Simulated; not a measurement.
# OsCaBa2O6, PBE: a self-consistent calculation at fixed positions

Program: an electronic-structure code (development build), plane waves with its own PAW datasets. The cell is a known structure type with other elements put in, at an estimated volume. It was generated, and needn't be a real material.

## Input

Lengths are in Å, energies in eV and positions fractional. Keys for the starting density, mixing and convergence are left out.

```yaml
crystal:
  lattice:
    - [0.0, 4.20333335, 4.20333335]
    - [4.20333335, 0.0, 4.20333335]
    - [4.20333335, 4.20333335, 0.0]
  atoms:
    - { symbol: Os, position: [0.0, 0.0, 0.0], spin: 2.0 }
    - { symbol: Ca, position: [0.5, 0.5, 0.5] }
    - { symbol: Ba, position: [0.25, 0.25, 0.25] }
    - { symbol: Ba, position: [0.75, 0.75, 0.75] }
    - { symbol: O, position: [0.771213322, 0.228786678, 0.228786678] }
    - { symbol: O, position: [0.228786678, 0.771213322, 0.771213322] }
    - { symbol: O, position: [0.228786678, 0.771213322, 0.228786678] }
    - { symbol: O, position: [0.771213322, 0.228786678, 0.771213322] }
    - { symbol: O, position: [0.228786678, 0.228786678, 0.771213322] }
    - { symbol: O, position: [0.771213322, 0.771213322, 0.228786678] }
kpoints:
  mp_grid: { grid: [4, 4, 4], shift: [0.0, 0.0, 0.0] }
magnetization:
  spin_polarized: true
scf:
  occupations: { method: gaussian, width: 0.0227 }
hamiltonian:
  pseudopotentials: { kind: paw }
  xc: pbe
basis:
  ecutwfc: 420
```

## Result

- Free energy: -28513.2041 eV per cell, -2851.3204 eV per atom (its zero depends on the PAW datasets)
- Energy extrapolated to zero smearing: -28513.2034 eV per cell
- Valence electrons: 82
- k-points at the start of the run: 8
- Spin: collinear
- Total spin moment of the cell: about 1.9 μB

Electrons near each atom are the smooth valence density's integral over a sphere (radii in Å: Os 1.40, Ca 1.40, Ba 1.40, O 0.95). The spheres may overlap, only waves up to 11 Å⁻¹ are summed, and the values aren't ionic charges. The spin moments are the program's own, from other spheres that don't overlap.

| Atom | Electrons | Spin moment, μB |
|---|---|---|
| Os 1 | 15.80 | 0.79 |
| Ca 2 | 8.79 | 0.01 |
| Ba 3 | 7.35 | 0.02 |
| Ba 4 | 7.35 | 0.02 |
| O 5 | 5.70 | 0.07 |
| O 6 | 5.70 | 0.07 |
| O 7 | 5.70 | 0.07 |
| O 8 | 5.70 | 0.07 |
| O 9 | 5.70 | 0.07 |
| O 10 | 5.70 | 0.07 |

Long-wave Fourier components of the smooth valence density, as its integral over the cell times exp(-iG·r), in electrons:

| h k l | d, Å | Re | Im |
|---|---|---|---|
| 0 0 1 | 4.854 | 9.00 | 0.00 |
| 0 1 0 | 4.854 | 9.00 | 0.00 |
| 1 0 0 | 4.854 | 9.00 | 0.00 |
| 1 1 1 | 4.854 | 9.00 | 0.00 |
| 0 1 1 | 4.203 | 18.5 | 0.00 |
| 1 0 1 | 4.203 | 18.5 | 0.00 |
| 1 1 0 | 4.203 | 18.5 | 0.00 |
| 1 2 1 | 2.972 | 12.7 | 0.00 |
| 2 1 1 | 2.972 | 12.7 | 0.00 |
| 0 1 -1 | 2.972 | 12.7 | 0.00 |
| 1 0 -1 | 2.972 | 12.7 | 0.00 |
| 1 1 2 | 2.972 | 12.7 | 0.00 |
| 1 -1 0 | 2.972 | 12.7 | 0.00 |
| 0 1 2 | 2.535 | 1.45 | 0.00 |

This state isn't known to be the ground state.
